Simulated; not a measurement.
# Ti10Rh2Te4, r2SCAN: a self-consistent calculation at fixed positions

Program: an electronic-structure code (development build), plane waves with its own PAW datasets. The cell is a known structure type with other elements put in, at an estimated volume. It was generated, and needn't be a real material.

## Input

Lengths are in Å, energies in eV and positions fractional. Keys for the starting density, mixing and convergence are left out.

```yaml
crystal:
  lattice:
    - [0.0, 0.0, 5.467433]
    - [5.394383, -5.394383, 2.733716]
    - [5.394383, 5.394383, -2.733716]
  atoms:
    - { symbol: Ti, position: [0.2105, 0.8587, 0.2797] }
    - { symbol: Ti, position: [0.0692, 0.7203, 0.8587] }
    - { symbol: Ti, position: [0.7895, 0.1413, 0.7203] }
    - { symbol: Ti, position: [0.9308, 0.2797, 0.1413] }
    - { symbol: Ti, position: [0.2895, 0.2797, 0.8587] }
    - { symbol: Ti, position: [0.4308, 0.8587, 0.7203] }
    - { symbol: Ti, position: [0.7105, 0.7203, 0.1413] }
    - { symbol: Ti, position: [0.5692, 0.1413, 0.2797] }
    - { symbol: Ti, position: [0.75, 0.5, 0.5] }
    - { symbol: Ti, position: [0.25, 0.5, 0.5] }
    - { symbol: Rh, position: [0.25, 0.0, 0.0] }
    - { symbol: Rh, position: [0.75, 0.0, 0.0] }
    - { symbol: Te, position: [0.6635, 0.5, 0.827] }
    - { symbol: Te, position: [0.1635, 0.173, 0.5] }
    - { symbol: Te, position: [0.3365, 0.5, 0.173] }
    - { symbol: Te, position: [0.8365, 0.827, 0.5] }
kpoints:
  mp_grid: { grid: [4, 3, 3], shift: [0.0, 0.0, 0.0] }
magnetization:
  spin_polarized: false
scf:
  occupations: { method: fermi_dirac }
  lower_state_search: "off"
hamiltonian:
  pseudopotentials: { kind: paw }
  xc: r2scan
basis:
  ecutwfc: 500
```

## Result

- Free energy: -65861.6026 eV per cell, -4116.3502 eV per atom (its zero depends on the PAW datasets)
- Energy extrapolated to zero smearing: -65861.2875 eV per cell
- Valence electrons: 218
- k-points at the start of the run: 14
- Spin: not polarised

Electrons near each atom are the smooth valence density's integral over a sphere (radii in Å: Ti 1.40, Rh 1.40, Te 1.40). The spheres may overlap, only waves up to 11 Å⁻¹ are summed, and the values aren't ionic charges.

| Atom | Electrons |
|---|---|
| Ti 1 | 10.68 |
| Ti 2 | 10.68 |
| Ti 3 | 10.68 |
| Ti 4 | 10.68 |
| Ti 5 | 10.68 |
| Ti 6 | 10.68 |
| Ti 7 | 10.68 |
| Ti 8 | 10.68 |
| Ti 9 | 10.84 |
| Ti 10 | 10.84 |
| Rh 11 | 16.38 |
| Rh 12 | 16.38 |
| Te 13 | 14.26 |
| Te 14 | 14.26 |
| Te 15 | 14.26 |
| Te 16 | 14.26 |

Long-wave Fourier components of the smooth valence density, as its integral over the cell times exp(-iG·r), in electrons:

| h k l | d, Å | Re | Im |
|---|---|---|---|
| 0 0 1 | 7.629 | 13.7 | 0.00 |
| 0 1 0 | 7.629 | 13.7 | 0.00 |
| 0 1 -1 | 5.394 | 15.7 | 0.00 |
| 0 1 1 | 5.394 | 15.7 | 0.00 |
| 0 0 2 | 3.814 | 13.4 | 0.00 |
| 0 2 0 | 3.814 | 13.4 | 0.00 |
| 1 1 -2 | 3.618 | -14.8 | 0.00 |
| 1 0 1 | 3.618 | -14.8 | 0.00 |
| 1 0 -2 | 3.618 | 14.8 | 0.00 |
| 1 1 1 | 3.618 | 14.8 | 0.00 |
| 1 2 -1 | 3.618 | 14.8 | 0.00 |
| 1 -1 0 | 3.618 | 14.8 | 0.00 |
| 1 -1 -1 | 3.618 | -14.8 | 0.00 |
| 1 2 0 | 3.618 | -14.8 | 0.00 |

This state isn't known to be the ground state.
